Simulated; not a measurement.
# V2F6, r2SCAN: a self-consistent calculation at fixed positions

Program: an electronic-structure code (development build), plane waves with its own PAW datasets. The cell is a known structure type with other elements put in, at an estimated volume. It was generated, and needn't be a real material.

## Input

Lengths are in Å, energies in eV and positions fractional. Keys for the starting density, mixing and convergence are left out.

```yaml
crystal:
  lattice:
    - [3.95296831, 0.0, 0.0]
    - [0.0, 3.95296831, 0.0]
    - [0.0, 0.0, 7.90593662]
  atoms:
    - { symbol: V, position: [0.0, 0.0, 0.0], spin: 2.0 }
    - { symbol: V, position: [0.0, 0.0, 0.5], spin: 2.0 }
    - { symbol: F, position: [0.5, 0.0, 0.0] }
    - { symbol: F, position: [0.5, 0.0, 0.5] }
    - { symbol: F, position: [0.0, 0.5, 0.0] }
    - { symbol: F, position: [0.0, 0.5, 0.5] }
    - { symbol: F, position: [0.0, 0.0, 0.25] }
    - { symbol: F, position: [0.0, 0.0, 0.75] }
kpoints:
  mp_grid: { grid: [5, 5, 3], shift: [0.0, 0.0, 0.5] }
magnetization:
  spin_polarized: true
scf:
  occupations: { method: fermi_dirac, width: 0.0238 }
hamiltonian:
  pseudopotentials: { kind: paw }
  xc: r2scan
basis:
  ecutwfc: 500
```

## Result

- Free energy: -10701.1139 eV per cell, -1337.6392 eV per atom (its zero depends on the PAW datasets)
- Energy extrapolated to zero smearing: -10701.1139 eV per cell
- Valence electrons: 68
- k-points at the start of the run: 38 (the crystal's symmetry wasn't imposed)
- Spin: collinear
- Total spin moment of the cell: about 4.0 μB

Electrons near each atom are the smooth valence density's integral over a sphere (radii in Å: V 1.40, F 0.96). The spheres may overlap, only waves up to 11 Å⁻¹ are summed, and the values aren't ionic charges. The spin moments are the program's own, from other spheres that don't overlap.

| Atom | Electrons | Spin moment, μB |
|---|---|---|
| V 1 | 12.46 | 1.58 |
| V 2 | 12.46 | 1.58 |
| F 3 | 6.76 | 0.02 |
| F 4 | 6.76 | 0.02 |
| F 5 | 6.76 | 0.02 |
| F 6 | 6.76 | 0.02 |
| F 7 | 6.76 | 0.00 |
| F 8 | 6.76 | 0.00 |

Long-wave Fourier components of the smooth valence density, as the integral over the cell of the density times exp(-iG·r), in electrons:

| h k l | d, Å | Re | Im |
|---|---|---|---|
| 0 0 2 | 3.953 | 31.2 | 0.00 |
| 0 1 0 | 3.953 | 31.1 | 0.00 |
| 1 0 0 | 3.953 | 31.1 | 0.00 |
| 0 1 1 | 3.536 | 0.04 | 0.00 |
| 0 1 -1 | 3.536 | -0.04 | 0.00 |
| 0 1 2 | 2.795 | 4.93 | 0.00 |
| 0 1 -2 | 2.795 | 4.93 | 0.00 |
| 1 0 2 | 2.795 | 5.00 | 0.00 |
| 1 0 -2 | 2.795 | 4.85 | 0.00 |
| 1 1 0 | 2.795 | 4.89 | 0.00 |
| 1 -1 0 | 2.795 | 4.89 | 0.00 |
| 1 1 1 | 2.635 | 0.09 | 0.00 |
| 1 1 -1 | 2.635 | 0.07 | 0.00 |
| 1 -1 1 | 2.635 | -0.09 | 0.00 |

This state isn't known to be the ground state.
